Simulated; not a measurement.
# Bi2Os6Al2, r2SCAN: a self-consistent calculation at fixed positions

Program: an electronic-structure code (development build), plane waves with its own PAW datasets. The cell is a known structure type with other elements put in, at an estimated volume. It was generated, and needn't be a real material.

## Input

Lengths are in Å, energies in eV and positions fractional. Keys for the starting density, mixing and convergence are left out.

```yaml
crystal:
  lattice:
    - [2.914331, 5.047765, 0.0]
    - [-2.914331, 5.047765, 0.0]
    - [0.0, -3.365176, 4.840846]
  atoms:
    - { symbol: Bi, position: [0.0, 0.0, 0.0] }
    - { symbol: Bi, position: [0.5, 0.5, 0.5] }
    - { symbol: Os, position: [0.4907, 0.4354, 0.8743] }
    - { symbol: Os, position: [0.9482, 0.4907, 0.8743] }
    - { symbol: Os, position: [0.4354, 0.9482, 0.8743] }
    - { symbol: Os, position: [0.4482, 0.9354, 0.3743] }
    - { symbol: Os, position: [0.9354, 0.9907, 0.3743] }
    - { symbol: Os, position: [0.9907, 0.4482, 0.3743] }
    - { symbol: Al, position: [0.2222, 0.2222, 0.6666] }
    - { symbol: Al, position: [0.7222, 0.7222, 0.1666] }
kpoints:
  mp_grid: { grid: [4, 4, 4], shift: [0.0, 0.0, 0.5] }
magnetization:
  spin_polarized: false
scf:
  occupations: { method: methfessel_paxton, width: 0.2217 }
  lower_state_search: "off"
hamiltonian:
  pseudopotentials: { kind: paw }
  xc: r2scan
basis:
  ecutwfc: 500
```

## Result

- Free energy: -94262.7299 eV per cell, -9426.2730 eV per atom (its zero depends on the PAW datasets)
- Energy extrapolated to zero smearing: -94262.7330 eV per cell
- Valence electrons: 132
- k-points at the start of the run: 10
- Spin: not polarised

Electrons near each atom are the smooth valence density's integral over a sphere (radii in Å: Bi 1.40, Os 1.40, Al 1.40). The spheres may overlap, only waves up to 11 Å⁻¹ are summed, and the values aren't ionic charges.

| Atom | Electrons |
|---|---|
| Bi 1 | 13.43 |
| Bi 2 | 13.43 |
| Os 3 | 15.57 |
| Os 4 | 15.57 |
| Os 5 | 15.57 |
| Os 6 | 15.57 |
| Os 7 | 15.57 |
| Os 8 | 15.57 |
| Al 9 | 6.51 |
| Al 10 | 6.51 |

Long-wave Fourier components of the smooth valence density, as its integral over the cell times exp(-iG·r), in electrons:

| h k l | d, Å | Re | Im |
|---|---|---|---|
| 1 1 0 | 4.145 | -0.28 | -15.0 |
| 1 0 -1 | 4.145 | -0.28 | 15.0 |
| 0 1 -1 | 4.145 | -0.28 | 15.0 |
| 0 1 1 | 2.947 | 5.76 | -13.4 |
| 1 0 1 | 2.947 | 5.76 | -13.4 |
| 1 1 -2 | 2.947 | 5.76 | 13.4 |
| 2 1 -1 | 2.914 | -1.76 | 0.00 |
| 1 2 -1 | 2.914 | -1.76 | 0.00 |
| 1 -1 0 | 2.914 | -1.76 | 0.00 |
| 2 1 0 | 2.497 | -7.21 | 7.09 |
| 1 2 0 | 2.497 | 7.21 | -7.09 |
| 1 2 -2 | 2.497 | -7.21 | -7.09 |
| 1 -1 1 | 2.497 | 7.21 | -7.09 |
| 1 -1 -1 | 2.497 | -7.21 | -7.09 |

This state isn't known to be the ground state.
